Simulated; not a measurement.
# Al2P2O8, a composed functional: a self-consistent calculation at fixed positions

Program: an electronic-structure code (development build), plane waves with its own PAW datasets. The cell is disordered. It was generated, and needn't be a real material.

## Input

Lengths are in Å, energies in eV and positions fractional. Keys for the starting density, mixing and convergence are left out.

```yaml
crystal:
  lattice:
    - [5.922329, 0.323585, 0.07761]
    - [-0.828942, 5.465007, -0.128126]
    - [0.149033, -0.829573, 5.911482]
  atoms:
    - { symbol: Al, position: [0.063894, 0.179375, 0.4214] }
    - { symbol: Al, position: [0.47557, 0.627667, 0.151877] }
    - { symbol: P, position: [0.590974, 0.215761, 0.818692] }
    - { symbol: P, position: [0.10191, 0.990513, 0.919802] }
    - { symbol: O, position: [0.593352, 0.109273, 0.206013] }
    - { symbol: O, position: [0.146672, 0.664894, 0.497046] }
    - { symbol: O, position: [0.422997, 0.958837, 0.491024] }
    - { symbol: O, position: [0.483764, 0.706057, 0.728637] }
    - { symbol: O, position: [0.872573, 0.589749, 0.751156] }
    - { symbol: O, position: [0.923364, 0.725621, 0.218579] }
    - { symbol: O, position: [0.188602, 0.434627, 0.826517] }
    - { symbol: O, position: [0.641046, 0.429672, 0.474299] }
kpoints:
  mp_grid: { grid: [3, 4, 3], shift: [0.0, 0.5, 0.5] }
magnetization:
  spin_polarized: false
scf:
  occupations: { method: fermi_dirac, width: 0.0318 }
  lower_state_search: "off"
hamiltonian:
  pseudopotentials: { kind: paw }
  xc: { exchange: pbe, correlation: pbe }
basis:
  ecutwfc: 420
```

## Result

- Free energy: -7092.1616 eV per cell, -591.0135 eV per atom (its zero depends on the PAW datasets)
- Energy extrapolated to zero smearing: -7092.1417 eV per cell
- Valence electrons: 64
- k-points at the start of the run: 18
- Spin: not polarised

Electrons near each atom are the smooth valence density's integral over a sphere (radii in Å: Al 1.40, P 1.39, O 0.95). The spheres may overlap, only waves up to 11 Å⁻¹ are summed, and the values aren't ionic charges.

| Atom | Electrons |
|---|---|
| Al 1 | 1.28 |
| Al 2 | 1.27 |
| P 3 | 3.61 |
| P 4 | 3.61 |
| O 5 | 5.24 |
| O 6 | 5.17 |
| O 7 | 5.24 |
| O 8 | 5.17 |
| O 9 | 5.16 |
| O 10 | 5.22 |
| O 11 | 5.22 |
| O 12 | 5.19 |

Long-wave Fourier components of the smooth valence density, as its integral over the cell times exp(-iG·r), in electrons:

| h k l | d, Å | Re | Im |
|---|---|---|---|
| 1 0 0 | 5.904 | -4.53 | 0.13 |
| 0 0 1 | 5.890 | -7.85 | 6.63 |
| 0 1 0 | 5.431 | -6.41 | 8.27 |
| 0 1 -1 | 4.360 | 4.59 | 5.43 |
| 1 0 1 | 4.201 | 11.3 | 0.99 |
| 1 -1 0 | 4.195 | -10.7 | -9.08 |
| 1 0 -1 | 4.139 | -0.21 | 1.23 |
| 1 1 0 | 3.825 | -4.84 | 5.25 |
| 0 1 1 | 3.705 | 0.88 | -14.8 |
| 1 -1 1 | 3.659 | 0.48 | 6.84 |
| 1 1 -1 | 3.373 | -11.5 | 6.05 |
| 1 -1 -1 | 3.217 | 14.6 | 2.55 |
| 1 1 1 | 3.065 | 4.85 | 3.40 |
| 2 0 0 | 2.952 | 6.98 | -5.94 |

This state isn't known to be the ground state.
